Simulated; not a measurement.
# Ge2Te2Hf2, r2SCANh: a self-consistent calculation at fixed positions

Program: an electronic-structure code (development build), plane waves with its own PAW datasets. The cell is a known structure type with other elements put in, then strained and with its atoms displaced. It was generated, and needn't be a real material.

## Input

Lengths are in Å, energies in eV and positions fractional. Keys for the starting density, mixing and convergence are left out.

```yaml
crystal:
  lattice:
    - [4.016, 0.078075, -0.025662]
    - [0.078075, 3.961994, -0.043767]
    - [-0.057079, -0.09735, 8.972132]
  atoms:
    - { symbol: Ge, position: [0.895862, 0.059111, 0.992137] }
    - { symbol: Ge, position: [0.559672, 0.520174, 0.003002] }
    - { symbol: Te, position: [0.9959, 0.495343, 0.641755] }
    - { symbol: Te, position: [0.47291, 0.008228, 0.348312] }
    - { symbol: Hf, position: [0.013125, 0.475327, 0.257875] }
    - { symbol: Hf, position: [0.540596, 0.004769, 0.755858] }
kpoints:
  mp_grid: { grid: [3, 3, 1], shift: [0, 0, 0] }
magnetization:
  spin_polarized: false
scf:
  occupations: { method: fermi_dirac, width: 0.0686 }
hamiltonian:
  pseudopotentials: { kind: paw }
  xc: r2scanh
basis:
  ecutwfc: 500
```

## Result

The hybrid ran on the mesh above. Its free energy and density were then corrected to a 5×5×2 mesh, by adding the change that an r2SCAN run showed between the two meshes.

- Free energy: -54059.7753 eV per cell, -9009.9625 eV per atom (its zero depends on the PAW datasets)
- Valence electrons: 112
- k-points at the start of the run: 5
- Spin: not polarised

Electrons near each atom are the smooth valence density's integral over a sphere (radii in Å: Ge 1.40, Te 1.40, Hf 1.40). The spheres may overlap, only waves up to 11 Å⁻¹ are summed, and the values aren't ionic charges.

| Atom | Electrons |
|---|---|
| Ge 1 | 13.21 |
| Ge 2 | 13.12 |
| Te 3 | 14.24 |
| Te 4 | 14.30 |
| Hf 5 | 23.78 |
| Hf 6 | 23.83 |

Long-wave Fourier components of the smooth valence density, as its integral over the cell times exp(-iG·r), in electrons:

| h k l | d, Å | Re | Im |
|---|---|---|---|
| 0 0 1 | 8.970 | 8.33 | -0.14 |
| 0 0 2 | 4.485 | -25.5 | 3.94 |
| 1 0 0 | 4.013 | -0.78 | 12.6 |
| 0 1 0 | 3.959 | -0.42 | -7.30 |
| 1 0 -1 | 3.680 | 4.83 | 31.7 |
| 0 1 -1 | 3.651 | 4.00 | -23.6 |
| 1 0 1 | 3.647 | -12.3 | -8.44 |
| 0 1 1 | 3.594 | -0.87 | 19.7 |
| 1 0 -2 | 3.009 | -1.85 | 23.5 |
| 0 1 -2 | 3.000 | -2.86 | -17.9 |
| 0 0 3 | 2.990 | 36.9 | 2.43 |
| 1 0 2 | 2.973 | 0.36 | -9.51 |
| 0 1 2 | 2.937 | -1.11 | 19.8 |
| 1 1 0 | 2.875 | -33.5 | 0.09 |

This state isn't known to be the ground state.
